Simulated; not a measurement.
# Ni2SrSb2, PBE: a self-consistent calculation at fixed positions

Program: an electronic-structure code (development build), plane waves with its own PAW datasets. The cell is strained, with displaced atoms. It was generated, and needn't be a real material.

## Input

Lengths are in Å, energies in eV and positions fractional. Keys for the starting density, mixing and convergence are left out.

```yaml
crystal:
  lattice:
    - [0.006232, 4.387883, 0.013634]
    - [4.272844, 0.006232, 0.022415]
    - [2.11246, 2.180587, -5.188413]
  atoms:
    - { symbol: Ni, position: [0.769157, 0.247878, 0.503761], spin: 2, spin_axis: [0.00142, 0.99999, 0.00311] }
    - { symbol: Ni, position: [0.252632, 0.765428, 0.497916], spin: 2, spin_axis: [0.00142, 0.99999, 0.00311] }
    - { symbol: Sr, position: [0.005298, 0.013374, 0.982345] }
    - { symbol: Sb, position: [0.325209, 0.377232, 0.257809] }
    - { symbol: Sb, position: [0.635669, 0.638097, 0.758027] }
kpoints:
  mp_grid: { grid: [5, 5, 4], shift: [0.5, 0.0, 0.5] }
magnetization:
  noncollinear: true
  spin_orbit: false
scf:
  occupations: { method: fermi_dirac, width: 0.025 }
hamiltonian:
  pseudopotentials: { kind: paw }
  xc: pbe
basis:
  ecutwfc: 420
```

## Result

The moments were held by a constraint that the input above leaves out: spin_locking {"lock_directions": true}.

- Free energy: -28194.2178 eV per cell, -5638.8436 eV per atom (its zero depends on the PAW datasets)
- Energy extrapolated to zero smearing: -28194.2144 eV per cell
- Valence electrons: 76
- k-points at the start of the run: 50
- Spin: spinor wavefunctions, with every site's spin moment under 0.01 μB

Electrons near each atom are the smooth valence density's integral over a sphere (radii in Å: Ni 1.38, Sr 1.40, Sb 1.40). The spheres may overlap, only waves up to 11 Å⁻¹ are summed, and the values aren't ionic charges.

| Atom | Electrons |
|---|---|
| Ni 1 | 17.84 |
| Ni 2 | 17.75 |
| Sr 3 | 8.15 |
| Sb 4 | 13.49 |
| Sb 5 | 13.45 |

Long-wave Fourier components of the smooth valence density, as the integral over the cell of the density times exp(-iG·r), in electrons:

| h k l | d, Å | Re | Im |
|---|---|---|---|
| 0 0 1 | 5.206 | -25.2 | 0.99 |
| 1 0 0 | 4.053 | -4.32 | -1.82 |
| 1 0 1 | 4.034 | -14.0 | -0.68 |
| 0 1 0 | 3.967 | -6.92 | 0.13 |
| 0 1 1 | 3.938 | -10.7 | 1.75 |
| 1 1 1 | 3.066 | -5.09 | 3.62 |
| 1 -1 0 | 3.057 | -5.15 | 4.03 |
| 1 0 -1 | 2.730 | 16.5 | 1.79 |
| 1 0 2 | 2.714 | 15.4 | 0.79 |
| 0 1 -1 | 2.708 | 13.9 | -0.68 |
| 0 1 2 | 2.680 | 15.2 | -1.10 |
| 1 1 0 | 2.655 | 25.8 | -3.56 |
| 1 -1 1 | 2.640 | 31.6 | 0.10 |
| 1 -1 -1 | 2.632 | 26.8 | -1.33 |
